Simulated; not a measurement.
# Bi2Na2Eu2, PBE: a self-consistent calculation at fixed positions

Program: an electronic-structure code (development build), plane waves with its own PAW datasets. The cell is a known structure type with other elements put in, then strained and with its atoms displaced. It was generated, and needn't be a real material.

## Input

Lengths are in Å, energies in eV and positions fractional. Keys for the starting density, mixing and convergence are left out.

```yaml
crystal:
  lattice:
    - [4.766389, 0.028997, 0.169558]
    - [-2.358082, 4.515497, -0.163043]
    - [0.282968, -0.150817, 8.168426]
  atoms:
    - { symbol: Bi, position: [0.327725, 0.667427, 0.252291] }
    - { symbol: Bi, position: [0.684448, 0.360299, 0.745622] }
    - { symbol: Na, position: [0.313476, 0.648143, 0.772111] }
    - { symbol: Na, position: [0.673671, 0.347537, 0.238434] }
    - { symbol: Eu, position: [0.015811, 0.99839, 0.004801] }
    - { symbol: Eu, position: [0.00467, 0.021069, 0.488192] }
kpoints:
  mp_grid: { grid: [4, 4, 3], shift: [0.0, 0.0, 0.0] }
magnetization:
  spin_polarized: false
scf:
  occupations: { method: fermi_dirac }
  lower_state_search: "off"
hamiltonian:
  pseudopotentials: { kind: paw }
  xc: pbe
basis:
  ecutwfc: 420
```

## Result

- Free energy: -45288.0687 eV per cell, -7548.0115 eV per atom (its zero depends on the PAW datasets)
- Energy extrapolated to zero smearing: -45287.1279 eV per cell
- Valence electrons: 82
- k-points at the start of the run: 26
- Spin: not polarised

Electrons near each atom are the smooth valence density's integral over a sphere (radii in Å: Bi 1.40, Na 1.40, Eu 1.40). The spheres may overlap, only waves up to 11 Å⁻¹ are summed, and the values aren't ionic charges.

| Atom | Electrons |
|---|---|
| Bi 1 | 13.02 |
| Bi 2 | 13.00 |
| Na 3 | 8.51 |
| Na 4 | 8.49 |
| Eu 5 | 14.72 |
| Eu 6 | 14.71 |

Long-wave Fourier components of the smooth valence density, as its integral over the cell times exp(-iG·r), in electrons:

| h k l | d, Å | Re | Im |
|---|---|---|---|
| 0 0 1 | 8.149 | 1.25 | -1.66 |
| 0 1 0 | 4.527 | 3.76 | -0.57 |
| 1 0 0 | 4.235 | 8.88 | -1.48 |
| 1 -1 0 | 4.188 | 6.65 | -0.79 |
| 0 0 2 | 4.075 | -11.5 | 1.74 |
| 0 1 -1 | 4.020 | -5.54 | 5.03 |
| 0 1 1 | 3.898 | 4.18 | -0.68 |
| 1 -1 1 | 3.850 | 4.32 | -2.63 |
| 1 0 1 | 3.830 | -5.47 | -1.37 |
| 1 0 -1 | 3.690 | 4.08 | -1.38 |
| 1 -1 -1 | 3.611 | -4.66 | -1.19 |
| 0 1 -2 | 3.085 | 39.1 | -2.22 |
| 1 -1 2 | 3.043 | 30.2 | 1.09 |
| 1 0 2 | 3.006 | 34.6 | -0.78 |

This state isn't known to be the ground state.
